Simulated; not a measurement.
# InPrPd2, RPBE: a self-consistent calculation at fixed positions

Program: an electronic-structure code (development build), plane waves with its own PAW datasets. The cell is a known structure type with other elements put in, at an estimated volume. It was generated, and needn't be a real material.

## Input

Lengths are in Å, energies in eV and positions fractional. Keys for the starting density, mixing and convergence are left out.

```yaml
crystal:
  lattice:
    - [0.0, 3.38266, 3.38266]
    - [3.38266, 0.0, 3.38266]
    - [3.38266, 3.38266, 0.0]
  atoms:
    - { symbol: In, position: [0.0, 0.0, 0.0] }
    - { symbol: Pr, position: [0.5, 0.5, 0.5] }
    - { symbol: Pd, position: [0.25, 0.25, 0.25] }
    - { symbol: Pd, position: [0.75, 0.75, 0.75] }
kpoints:
  mp_grid: { grid: [5, 5, 5], shift: [0.0, 0.0, 0.0] }
magnetization:
  spin_polarized: false
scf:
  occupations: { method: fermi_dirac }
  lower_state_search: "off"
hamiltonian:
  pseudopotentials: { kind: paw }
  xc: rpbe
basis:
  ecutwfc: 420
```

## Result

- Free energy: -26514.0109 eV per cell, -6628.5027 eV per atom (its zero depends on the PAW datasets)
- Energy extrapolated to zero smearing: -26513.8088 eV per cell
- Valence electrons: 62
- k-points at the start of the run: 10
- Spin: not polarised

Electrons near each atom are the smooth valence density's integral over a sphere (radii in Å: In 1.40, Pr 1.40, Pd 1.40). The spheres may overlap, only waves up to 11 Å⁻¹ are summed, and the values aren't ionic charges.

| Atom | Electrons |
|---|---|
| In 1 | 11.56 |
| Pr 2 | 10.57 |
| Pd 3 | 17.33 |
| Pd 4 | 17.33 |

Long-wave Fourier components of the smooth valence density, as the integral over the cell of the density times exp(-iG·r), in electrons:

| h k l | d, Å | Re | Im |
|---|---|---|---|
| 0 0 1 | 3.906 | 1.55 | 0.00 |
| 0 1 0 | 3.906 | 1.55 | 0.00 |
| 1 0 0 | 3.906 | 1.55 | 0.00 |
| 1 1 1 | 3.906 | 1.55 | 0.00 |
| 0 1 1 | 3.383 | -10.6 | 0.00 |
| 1 0 1 | 3.383 | -10.6 | 0.00 |
| 1 1 0 | 3.383 | -10.6 | 0.00 |
| 0 1 -1 | 2.392 | 28.4 | 0.00 |
| 1 0 -1 | 2.392 | 28.4 | 0.00 |
| 1 1 2 | 2.392 | 28.4 | 0.00 |
| 1 2 1 | 2.392 | 28.4 | 0.00 |
| 1 -1 0 | 2.392 | 28.4 | 0.00 |
| 2 1 1 | 2.392 | 28.4 | 0.00 |
| 0 1 2 | 2.040 | 2.35 | 0.00 |

This state isn't known to be the ground state. Spin polarisation was switched off, and a magnetic state may lie much lower.
